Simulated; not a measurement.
# LiBa2OsO6, a composed functional +U: a self-consistent calculation at fixed positions

Program: an electronic-structure code (development build), plane waves with its own PAW datasets. The cell is strained, with displaced atoms. It was generated, and needn't be a real material.

## Input

Lengths are in Å, energies in eV and positions fractional. Keys for the starting density, mixing and convergence are left out.

```yaml
crystal:
  lattice:
    - [0.092131, 4.039465, 4.146235]
    - [4.11056, 0.051602, 4.186764]
    - [4.09711, 4.066545, 0.065052]
  atoms:
    - { symbol: Li, position: [0.476299, 0.500135, 0.524346] }
    - { symbol: Ba, position: [0.245862, 0.231126, 0.278983] }
    - { symbol: Ba, position: [0.739919, 0.748355, 0.756557] }
    - { symbol: Os, position: [0.99957, 0.009027, 0.98709] }
    - { symbol: O, position: [0.791666, 0.233828, 0.231831] }
    - { symbol: O, position: [0.21381, 0.752724, 0.246021] }
    - { symbol: O, position: [0.245468, 0.779021, 0.761261] }
    - { symbol: O, position: [0.78303, 0.228597, 0.776956] }
    - { symbol: O, position: [0.233607, 0.233737, 0.786177] }
    - { symbol: O, position: [0.797504, 0.754437, 0.229904] }
kpoints:
  mp_grid: { grid: [4, 4, 4], shift: [0.5, 0.0, 0.5] }
magnetization:
  spin_polarized: false
scf:
  occupations: { method: fermi_dirac }
  lower_state_search: "off"
hamiltonian:
  pseudopotentials: { kind: paw }
  xc:
    exchange: { pbe: { weight: 1.0, kappa: 0.531, mu: 0.2215 } }
    correlation: lyp
  hubbard:
    projectors: all-electron-ortho-atomic
    sites: [{ species: Os, l: d, u_eff: 2.04 }]
basis:
  ecutwfc: 420
```

## Result

- Free energy: -26843.4748 eV per cell, -2684.3475 eV per atom (its zero depends on the PAW datasets)
- Energy extrapolated to zero smearing: -26843.3986 eV per cell
- Valence electrons: 75
- k-points at the start of the run: 32
- Spin: not polarised

Electrons near each atom are the smooth valence density's integral over a sphere (radii in Å: Li 1.40, Ba 1.40, Os 1.40, O 0.95). The spheres may overlap, only waves up to 11 Å⁻¹ are summed, and the values aren't ionic charges.

| Atom | Electrons |
|---|---|
| Li 1 | 2.96 |
| Ba 2 | 7.39 |
| Ba 3 | 7.38 |
| Os 4 | 16.50 |
| O 5 | 5.69 |
| O 6 | 5.70 |
| O 7 | 5.75 |
| O 8 | 5.85 |
| O 9 | 5.71 |
| O 10 | 5.70 |

Eigenvalues of the Hubbard occupation matrices (for one spin):

- Os 4 5d: 0.49 0.49 0.55 0.57 0.70

Long-wave Fourier components of the smooth valence density, as its integral over the cell times exp(-iG·r), in electrons:

| h k l | d, Å | Re | Im |
|---|---|---|---|
| 1 1 1 | 4.782 | 14.7 | -0.04 |
| 0 1 0 | 4.701 | 13.4 | -0.56 |
| 0 0 1 | 4.683 | 12.8 | 1.13 |
| 1 0 0 | 4.640 | 15.5 | -0.77 |
| 1 1 0 | 4.133 | 13.1 | -1.78 |
| 0 1 1 | 4.056 | 13.2 | 0.36 |
| 1 0 1 | 4.027 | 13.6 | -0.29 |
| 1 2 1 | 2.933 | 8.42 | 2.81 |
| 2 1 1 | 2.892 | 8.99 | 0.30 |
| 1 1 2 | 2.886 | 8.26 | 0.11 |
| 0 1 -1 | 2.876 | 7.99 | -2.21 |
| 1 0 -1 | 2.858 | 8.29 | 3.15 |
| 1 -1 0 | 2.830 | 8.07 | 0.53 |
| 2 2 1 | 2.508 | 6.39 | 0.01 |

This state isn't known to be the ground state.
